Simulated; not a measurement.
# Yb2Cu2Si2, PBE: a self-consistent calculation at fixed positions

Program: an electronic-structure code (development build), plane waves with its own PAW datasets. The cell is strained, with displaced atoms. It was generated, and needn't be a real material.

## Input

Lengths are in Å, energies in eV and positions fractional. Keys for the starting density, mixing and convergence are left out.

```yaml
crystal:
  lattice:
    - [2.074968, 3.59363, 1.2e-05]
    - [-2.075039, 3.593671, -0.000151]
    - [0.000282, -0.000139, 7.184587]
  atoms:
    - { symbol: Yb, position: [0.995336, 0.029306, 0.992689] }
    - { symbol: Yb, position: [0.061631, 0.947431, 0.491615] }
    - { symbol: Cu, position: [0.350604, 0.304927, 0.258978] }
    - { symbol: Cu, position: [0.68963, 0.643995, 0.775359] }
    - { symbol: Si, position: [0.335848, 0.366112, 0.752399] }
    - { symbol: Si, position: [0.666296, 0.674385, 0.255195] }
kpoints:
  mp_grid: { grid: [5, 5, 3], shift: [0.0, 0.0, 0.5] }
magnetization:
  spin_polarized: false
scf:
  occupations: { method: fermi_dirac }
  lower_state_search: "off"
hamiltonian:
  pseudopotentials: { kind: paw }
  xc: pbe
basis:
  ecutwfc: 420
```

## Result

- Free energy: -42114.5498 eV per cell, -7019.0916 eV per atom (its zero depends on the PAW datasets)
- Energy extrapolated to zero smearing: -42114.3975 eV per cell
- Valence electrons: 94
- k-points at the start of the run: 38
- Spin: not polarised

Electrons near each atom are the smooth valence density's integral over a sphere (radii in Å: Yb 1.40, Cu 1.40, Si 1.40). The spheres may overlap, only waves up to 11 Å⁻¹ are summed, and the values aren't ionic charges.

| Atom | Electrons |
|---|---|
| Yb 1 | 22.12 |
| Yb 2 | 22.12 |
| Cu 3 | 18.83 |
| Cu 4 | 18.84 |
| Si 5 | 3.52 |
| Si 6 | 3.51 |

Long-wave Fourier components of the smooth valence density, as its integral over the cell times exp(-iG·r), in electrons:

| h k l | d, Å | Re | Im |
|---|---|---|---|
| 0 0 1 | 7.185 | 1.79 | -0.35 |
| 0 1 0 | 3.594 | 17.9 | 0.39 |
| 1 0 0 | 3.594 | 18.0 | -4.39 |
| 1 1 0 | 3.594 | 17.9 | -4.20 |
| 0 0 2 | 3.592 | 2.19 | 10.4 |
| 0 1 -1 | 3.214 | 22.6 | -1.56 |
| 1 0 1 | 3.214 | -23.0 | 13.1 |
| 1 0 -1 | 3.214 | 24.8 | 6.47 |
| 0 1 1 | 3.214 | -23.7 | -10.5 |
| 1 1 -1 | 3.214 | -23.8 | -5.55 |
| 1 1 1 | 3.214 | 22.0 | -3.20 |
| 0 1 -2 | 2.541 | 43.3 | 4.79 |
| 1 0 2 | 2.541 | 39.1 | -5.85 |
| 1 1 -2 | 2.541 | 40.5 | -3.08 |

This state isn't known to be the ground state.
